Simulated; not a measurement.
# Cu2Sc2O4, PBE +U: a self-consistent calculation at fixed positions

Program: an electronic-structure code (development build), plane waves with its own PAW datasets. The cell matches entry 4000158 of the Crystallography Open Database, at 0.985 times its volume per atom.

## Input

Lengths are in Å, energies in eV and positions fractional. Keys for the starting density, mixing and convergence are left out.

```yaml
crystal:
  lattice:
    - [3.20017423, 0.0, 0.0]
    - [-1.60013687, 2.77152083, 0.0]
    - [0.0, 0.0, 11.3511559]
  atoms:
    - { symbol: Cu, position: [0.3333, 0.6667, 0.25] }
    - { symbol: Cu, position: [0.6666, 0.3333, 0.75] }
    - { symbol: Sc, position: [0.0, 0.0, 0.0] }
    - { symbol: Sc, position: [0.0, 0.0, 0.5] }
    - { symbol: O, position: [0.3333, 0.6667, 0.08943] }
    - { symbol: O, position: [0.6666, 0.3333, 0.58943] }
    - { symbol: O, position: [0.3333, 0.6667, 0.41057] }
    - { symbol: O, position: [0.6667, 0.3334, 0.91057] }
kpoints:
  mp_grid: { grid: [6, 6, 2], shift: [0.0, 0.0, 0.0] }
magnetization:
  spin_polarized: true
scf:
  occupations: { method: fermi_dirac }
hamiltonian:
  pseudopotentials: { kind: paw }
  xc: pbe
  hubbard:
    projectors: all-electron-ortho-atomic
    sites: [{ species: Cu, l: d, u_eff: 6.4 }]
basis:
  ecutwfc: 420
```

## Result

- Free energy: -19799.0650 eV per cell, -2474.8831 eV per atom (its zero depends on the PAW datasets)
- Energy extrapolated to zero smearing: -19799.0650 eV per cell
- Valence electrons: 84
- k-points at the start of the run: 40
- Spin: collinear, with every site's spin moment under 0.01 μB

Electrons near each atom are the smooth valence density's integral over a sphere (radii in Å: Cu 1.40, Sc 1.40, O 0.95). The spheres may overlap, only waves up to 11 Å⁻¹ are summed, and the values aren't ionic charges.

| Atom | Electrons |
|---|---|
| Cu 1 | 19.09 |
| Cu 2 | 19.09 |
| Sc 3 | 10.04 |
| Sc 4 | 10.04 |
| O 5 | 5.79 |
| O 6 | 5.79 |
| O 7 | 5.79 |
| O 8 | 5.79 |

Long-wave Fourier components of the smooth valence density, as its integral over the cell times exp(-iG·r), in electrons:

| h k l | d, Å | Re | Im |
|---|---|---|---|
| 0 0 2 | 5.676 | -7.13 | 0.00 |
| 0 0 4 | 2.838 | 29.7 | 0.00 |
| 0 1 0 | 2.772 | -10.9 | 0.00 |
| 1 -1 0 | 2.772 | -10.9 | -0.01 |
| 1 0 0 | 2.771 | -10.9 | -0.01 |
| 0 1 1 | 2.692 | 31.7 | 0.00 |
| 0 1 -1 | 2.692 | -31.7 | 0.00 |
| 1 -1 1 | 2.692 | 31.7 | 0.01 |
| 1 -1 -1 | 2.692 | -31.7 | -0.01 |
| 1 0 1 | 2.692 | -31.7 | -0.01 |
| 1 0 -1 | 2.692 | 31.7 | 0.01 |
| 0 1 2 | 2.490 | 20.5 | 0.00 |
| 0 1 -2 | 2.490 | 20.5 | 0.00 |
| 1 -1 2 | 2.490 | 20.5 | 0.00 |

This state isn't known to be the ground state.
